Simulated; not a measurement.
# K3Au3Sb2, a composed functional: a self-consistent calculation at fixed positions

Program: an electronic-structure code (development build), plane waves with its own PAW datasets. The cell matches entry 1510504 of the Crystallography Open Database, at 0.988 times its volume per atom.

## Input

Lengths are in Å, energies in eV and positions fractional. Keys for the starting density, mixing and convergence are left out.

```yaml
crystal:
  lattice:
    - [3.08667619, 1.78209484, 7.14480378]
    - [-3.08667619, 1.78209484, 7.14480378]
    - [0.0, -3.56418968, 7.14480378]
  atoms:
    - { symbol: K, position: [0.5, 0.5, 0.5] }
    - { symbol: Au, position: [0.5, 0.5, 0.0] }
    - { symbol: Au, position: [0.0, 0.5, 0.5] }
    - { symbol: Au, position: [0.5, 0.0, 0.5] }
    - { symbol: Sb, position: [0.2423, 0.2423, 0.2423] }
    - { symbol: Sb, position: [0.7577, 0.7577, 0.7577] }
    - { symbol: K, position: [0.0807, 0.0807, 0.0807] }
    - { symbol: K, position: [0.9193, 0.9193, 0.9193] }
kpoints:
  mp_grid: { grid: [2, 2, 2], shift: [0, 0, 0] }
magnetization:
  spin_polarized: false
scf:
  occupations: { method: fermi_dirac, width: 0.0116 }
hamiltonian:
  pseudopotentials: { kind: paw }
  xc: { exchange: pbe, correlation: pbe, exx: { coeff: 0.19 } }
basis:
  ecutwfc: 420
```

## Result

The hybrid ran on the mesh above. Its free energy and density were then corrected to a 4×4×4 mesh, by adding the change that a PBE run showed between the two meshes.

- Free energy: -57042.1177 eV per cell, -7130.2647 eV per atom (its zero depends on the PAW datasets)
- Valence electrons: 114
- k-points at the start of the run: 4
- Spin: not polarised

Electrons near each atom are the smooth valence density's integral over a sphere (radii in Å: K 1.40, Au 1.40, Sb 1.40). The spheres may overlap, only waves up to 11 Å⁻¹ are summed, and the values aren't ionic charges.

| Atom | Electrons |
|---|---|
| K 1 | 7.81 |
| Au 2 | 17.90 |
| Au 3 | 17.90 |
| Au 4 | 17.90 |
| Sb 5 | 13.28 |
| Sb 6 | 13.28 |
| K 7 | 7.86 |
| K 8 | 7.86 |

Long-wave Fourier components of the smooth valence density, as its integral over the cell times exp(-iG·r), in electrons:

| h k l | d, Å | Re | Im |
|---|---|---|---|
| 1 1 1 | 7.145 | 41.2 | 0.00 |
| 0 0 1 | 5.187 | -9.52 | 0.00 |
| 0 1 0 | 5.187 | -9.52 | 0.00 |
| 1 0 0 | 5.187 | -9.52 | 0.00 |
| 0 1 1 | 4.784 | -25.4 | 0.00 |
| 1 0 1 | 4.784 | -25.4 | 0.00 |
| 1 1 0 | 4.784 | -25.4 | 0.00 |
| 1 1 2 | 3.785 | 7.44 | 0.00 |
| 1 2 1 | 3.785 | 7.44 | 0.00 |
| 2 1 1 | 3.785 | 7.44 | 0.00 |
| 2 2 2 | 3.572 | 14.9 | 0.00 |
| 2 1 2 | 3.345 | -22.6 | 0.00 |
| 1 2 2 | 3.345 | -22.6 | 0.00 |
| 2 2 1 | 3.345 | -22.6 | 0.00 |

This state isn't known to be the ground state.
